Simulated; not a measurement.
# F6CrHg, PBE +U: a self-consistent calculation at fixed positions

Program: an electronic-structure code (development build), plane waves with its own PAW datasets. The cell is a slab in vacuum. It was generated, and needn't be a real material.

## Input

Lengths are in Å, energies in eV and positions fractional. Keys for the starting density, mixing and convergence are left out.

```yaml
crystal:
  lattice:
    - [5.136847, 0.0, 0.0]
    - [-0.163665, -5.547829, 0.0]
    - [0.0, 0.0, 19.83272469]
  atoms:
    - { symbol: F, position: [0.001884, 0.580886, 0.50512609] }
    - { symbol: F, position: [0.530407, 0.447583, 0.57072201] }
    - { symbol: F, position: [0.490558, 0.65736, 0.45181726] }
    - { symbol: F, position: [0.361406, 0.880678, 0.57141542] }
    - { symbol: F, position: [0.829595, 0.010134, 0.50941555] }
    - { symbol: F, position: [0.336249, 0.154752, 0.42858458] }
    - { symbol: Cr, position: [0.704764, 0.72994, 0.53649999] }
    - { symbol: Hg, position: [0.141248, 0.217659, 0.53080143] }
kpoints:
  mp_grid: { grid: [4, 3, 1], shift: [0.5, 0.5, 0.0] }
magnetization:
  spin_polarized: true
scf:
  occupations: { method: fermi_dirac, width: 0.042 }
hamiltonian:
  pseudopotentials: { kind: paw }
  xc: pbe
  hubbard:
    projectors: all-electron-ortho-atomic
    sites: [{ species: Cr, l: d, u: 7.46, j: 0.58 }]
efield:
  axis: 3
  dipole_correction: true
  amplitude: 0.272
basis:
  ecutwfc: 420
```

## Result

- Free energy: -22033.0519 eV per cell, -2754.1315 eV per atom (its zero depends on the PAW datasets)
- Energy extrapolated to zero smearing: -22033.0362 eV per cell
- Valence electrons: 76
- k-points at the start of the run: 6
- Spin: collinear
- Total spin moment of the cell: about 2.0 μB

Electrons near each atom are the smooth valence density's integral over a sphere (radii in Å: F 0.96, Cr 1.40, Hg 1.40). The spheres may overlap, only waves up to 11 Å⁻¹ are summed, and the values aren't ionic charges. The spin moments are the program's own, from other spheres that don't overlap.

| Atom | Electrons | Spin moment, μB |
|---|---|---|
| F 1 | 6.71 | -0.02 |
| F 2 | 6.69 | -0.02 |
| F 3 | 6.51 | -0.35 |
| F 4 | 6.64 | -0.05 |
| F 5 | 6.83 | 0.01 |
| F 6 | 6.43 | -0.53 |
| Cr 7 | 13.94 | 2.25 |
| Hg 8 | 18.43 | -0.03 |

Eigenvalues of the Hubbard occupation matrices (spin up; spin down):

- Cr 7 3d: 0.21 0.27 0.97 0.97 0.98; 0.05 0.06 0.08 0.13 0.21

Long-wave Fourier components of the smooth valence density, as its integral over the cell times exp(-iG·r), in electrons:

| h k l | d, Å | Re | Im |
|---|---|---|---|
| 0 0 1 | 19.833 | -72.2 | 8.32 |
| 0 0 2 | 9.916 | 61.5 | -15.5 |
| 0 0 3 | 6.611 | -46.2 | 20.6 |
| 0 1 0 | 5.548 | 1.35 | 0.33 |
| 0 1 1 | 5.343 | -2.48 | -1.03 |
| 0 1 -1 | 5.343 | 0.02 | 0.18 |
| 1 0 0 | 5.135 | -3.82 | -5.92 |
| 1 0 1 | 4.971 | 1.07 | 5.30 |
| 1 0 -1 | 4.971 | 3.42 | 4.60 |
| 0 0 4 | 4.958 | 29.3 | -23.2 |
| 0 1 2 | 4.842 | 2.87 | 1.55 |
| 0 1 -2 | 4.842 | -1.05 | -0.21 |
| 1 0 2 | 4.560 | 4.20 | -3.40 |
| 1 0 -2 | 4.560 | -0.10 | -1.24 |

This state isn't known to be the ground state.
